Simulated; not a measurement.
# Tl4O6C2Au4Ga4La2, r2SCAN: a self-consistent calculation at fixed positions

Program: an electronic-structure code (development build), plane waves with its own PAW datasets. The cell is a stack of two films. It was generated, and needn't be a real material.

## Input

Lengths are in Å, energies in eV and positions fractional. Keys for the starting density, mixing and convergence are left out.

```yaml
crystal:
  lattice:
    - [4.811505, 0.074765, -0.002207]
    - [-2.497525, -5.727486, 0.095992]
    - [-0.006897, -0.241572, 15.11187]
  atoms:
    - { symbol: Tl, position: [0.364121, 0.916339, 0.083606] }
    - { symbol: Tl, position: [0.420981, 0.062874, 0.359082] }
    - { symbol: Tl, position: [0.680859, 0.554971, 0.112622] }
    - { symbol: Tl, position: [0.130726, 0.439385, 0.33957] }
    - { symbol: O, position: [0.209041, 0.180152, 0.225025] }
    - { symbol: O, position: [0.047153, 0.810615, 0.220224] }
    - { symbol: O, position: [0.582444, 0.79796, 0.220413] }
    - { symbol: O, position: [0.770175, 0.190392, 0.230003] }
    - { symbol: O, position: [0.970727, 0.104239, 0.083577] }
    - { symbol: O, position: [0.840669, 0.887953, 0.368158] }
    - { symbol: C, position: [0.005818, 0.164673, 0.175157] }
    - { symbol: C, position: [0.822736, 0.815348, 0.275917] }
    - { symbol: Au, position: [0.867463, 0.001995, 0.535049] }
    - { symbol: Au, position: [0.722827, 0.70137, 0.783796] }
    - { symbol: Au, position: [0.281121, 0.849853, 0.653838] }
    - { symbol: Au, position: [0.134661, 0.55219, 0.901014] }
    - { symbol: Ga, position: [0.91103, 0.042926, 0.6873] }
    - { symbol: Ga, position: [0.724967, 0.772129, 0.927773] }
    - { symbol: Ga, position: [0.24862, 0.782999, 0.502279] }
    - { symbol: Ga, position: [0.134262, 0.491664, 0.754125] }
    - { symbol: La, position: [0.564482, 0.426378, 0.593187] }
    - { symbol: La, position: [0.420661, 0.125909, 0.844874] }
kpoints:
  mp_grid: { grid: [4, 3, 2], shift: [0.0, 0.5, 0.5] }
magnetization:
  spin_polarized: false
scf:
  occupations: { method: fermi_dirac }
  lower_state_search: "off"
hamiltonian:
  pseudopotentials: { kind: paw }
  xc: r2scan
basis:
  ecutwfc: 500
```

## Result

- Free energy: -130087.0645 eV per cell, -5913.0484 eV per atom (its zero depends on the PAW datasets)
- Energy extrapolated to zero smearing: -130086.9305 eV per cell
- Valence electrons: 246
- k-points at the start of the run: 12
- Spin: not polarised

Electrons near each atom are the smooth valence density's integral over a sphere (radii in Å: Tl 1.40, O 0.95, C 1.06, Au 1.40, Ga 1.40, La 1.40). The spheres may overlap, only waves up to 11 Å⁻¹ are summed, and the values aren't ionic charges.

| Atom | Electrons |
|---|---|
| Tl 1 | 11.21 |
| Tl 2 | 11.26 |
| Tl 3 | 11.22 |
| Tl 4 | 11.21 |
| O 5 | 6.11 |
| O 6 | 5.84 |
| O 7 | 5.81 |
| O 8 | 5.76 |
| O 9 | 5.71 |
| O 10 | 5.69 |
| C 11 | 5.31 |
| C 12 | 4.73 |
| Au 13 | 17.93 |
| Au 14 | 18.16 |
| Au 15 | 18.07 |
| Au 16 | 17.98 |
| Ga 17 | 12.41 |
| Ga 18 | 12.25 |
| Ga 19 | 12.16 |
| Ga 20 | 12.41 |
| La 21 | 8.08 |
| La 22 | 8.09 |

Long-wave Fourier components of the smooth valence density, as its integral over the cell times exp(-iG·r), in electrons:

| h k l | d, Å | Re | Im |
|---|---|---|---|
| 0 0 1 | 15.106 | -6.47 | 20.1 |
| 0 0 2 | 7.553 | -26.2 | -6.85 |
| 0 1 0 | 5.686 | 26.5 | 45.5 |
| 0 1 1 | 5.380 | -53.4 | -10.1 |
| 0 1 -1 | 5.265 | -5.13 | 20.8 |
| 0 0 3 | 5.035 | -10.1 | 9.51 |
| 0 1 2 | 4.615 | 8.27 | -21.5 |
| 1 -1 0 | 4.481 | 4.21 | 17.5 |
| 0 1 -2 | 4.473 | 11.8 | 34.6 |
| 1 0 0 | 4.380 | 20.4 | -3.97 |
| 1 -1 -1 | 4.311 | 12.7 | -1.98 |
| 1 -1 1 | 4.281 | -0.30 | -3.88 |
| 1 0 1 | 4.221 | -4.85 | 15.8 |
| 1 0 -1 | 4.193 | -7.51 | 3.89 |

This state isn't known to be the ground state.
